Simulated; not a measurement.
# Ga3Mg3Ce3, PBE: a self-consistent calculation at fixed positions

Program: an electronic-structure code (development build), plane waves with its own PAW datasets. The cell is strained, with displaced atoms. It was generated, and needn't be a real material.

## Input

Lengths are in Å, energies in eV and positions fractional. Keys for the starting density, mixing and convergence are left out.

```yaml
crystal:
  lattice:
    - [3.722663, 6.526966, -0.088385]
    - [-3.805746, 6.574934, -0.025227]
    - [-0.038161, -0.039633, 4.761693]
  atoms:
    - { symbol: Ga, position: [0.004405, 0.993843, 0.009921] }
    - { symbol: Ga, position: [0.327319, 0.362578, 0.513399] }
    - { symbol: Ga, position: [0.652509, 0.663293, 0.537689] }
    - { symbol: Mg, position: [0.75924, 0.248839, 0.510573] }
    - { symbol: Mg, position: [0.225362, 0.015385, 0.487655] }
    - { symbol: Mg, position: [0.981256, 0.773568, 0.46065] }
    - { symbol: Ce, position: [0.418034, 0.586775, 0.023842] }
    - { symbol: Ce, position: [0.561389, 0.013151, 0.956518] }
    - { symbol: Ce, position: [0.008435, 0.393968, 0.994389] }
kpoints:
  mp_grid: { grid: [3, 3, 4], shift: [0.0, 0.5, 0.0] }
magnetization:
  spin_polarized: false
scf:
  occupations: { method: fermi_dirac }
  lower_state_search: "off"
hamiltonian:
  pseudopotentials: { kind: paw }
  xc: pbe
basis:
  ecutwfc: 420
```

## Result

- Free energy: -36850.1898 eV per cell, -4094.4655 eV per atom (its zero depends on the PAW datasets)
- Energy extrapolated to zero smearing: -36849.7694 eV per cell
- Valence electrons: 105
- k-points at the start of the run: 19
- Spin: not polarised

Electrons near each atom are the smooth valence density's integral over a sphere (radii in Å: Ga 1.40, Mg 1.40, Ce 1.40). The spheres may overlap, only waves up to 11 Å⁻¹ are summed, and the values aren't ionic charges.

| Atom | Electrons |
|---|---|
| Ga 1 | 12.01 |
| Ga 2 | 11.98 |
| Ga 3 | 11.98 |
| Mg 4 | 8.93 |
| Mg 5 | 8.92 |
| Mg 6 | 8.88 |
| Ce 7 | 9.31 |
| Ce 8 | 9.27 |
| Ce 9 | 9.28 |

Long-wave Fourier components of the smooth valence density, as its integral over the cell times exp(-iG·r), in electrons:

| h k l | d, Å | Re | Im |
|---|---|---|---|
| 0 1 0 | 6.563 | 2.22 | -1.14 |
| 1 1 0 | 6.550 | 5.79 | -1.64 |
| 1 0 0 | 6.490 | 2.78 | -1.58 |
| 0 0 1 | 4.761 | -12.5 | 1.95 |
| 1 1 -1 | 3.883 | 3.06 | 3.52 |
| 1 0 -1 | 3.881 | 10.0 | 3.45 |
| 0 1 1 | 3.864 | 10.6 | -1.44 |
| 0 1 -1 | 3.843 | 7.04 | 0.48 |
| 1 1 1 | 3.820 | 7.25 | -4.94 |
| 1 2 0 | 3.798 | 12.9 | -2.86 |
| 1 0 1 | 3.798 | 3.53 | -6.48 |
| 1 -1 0 | 3.764 | 19.0 | -0.77 |
| 2 1 0 | 3.756 | 16.2 | 3.61 |
| 0 2 0 | 3.282 | 5.10 | 1.92 |

This state isn't known to be the ground state.
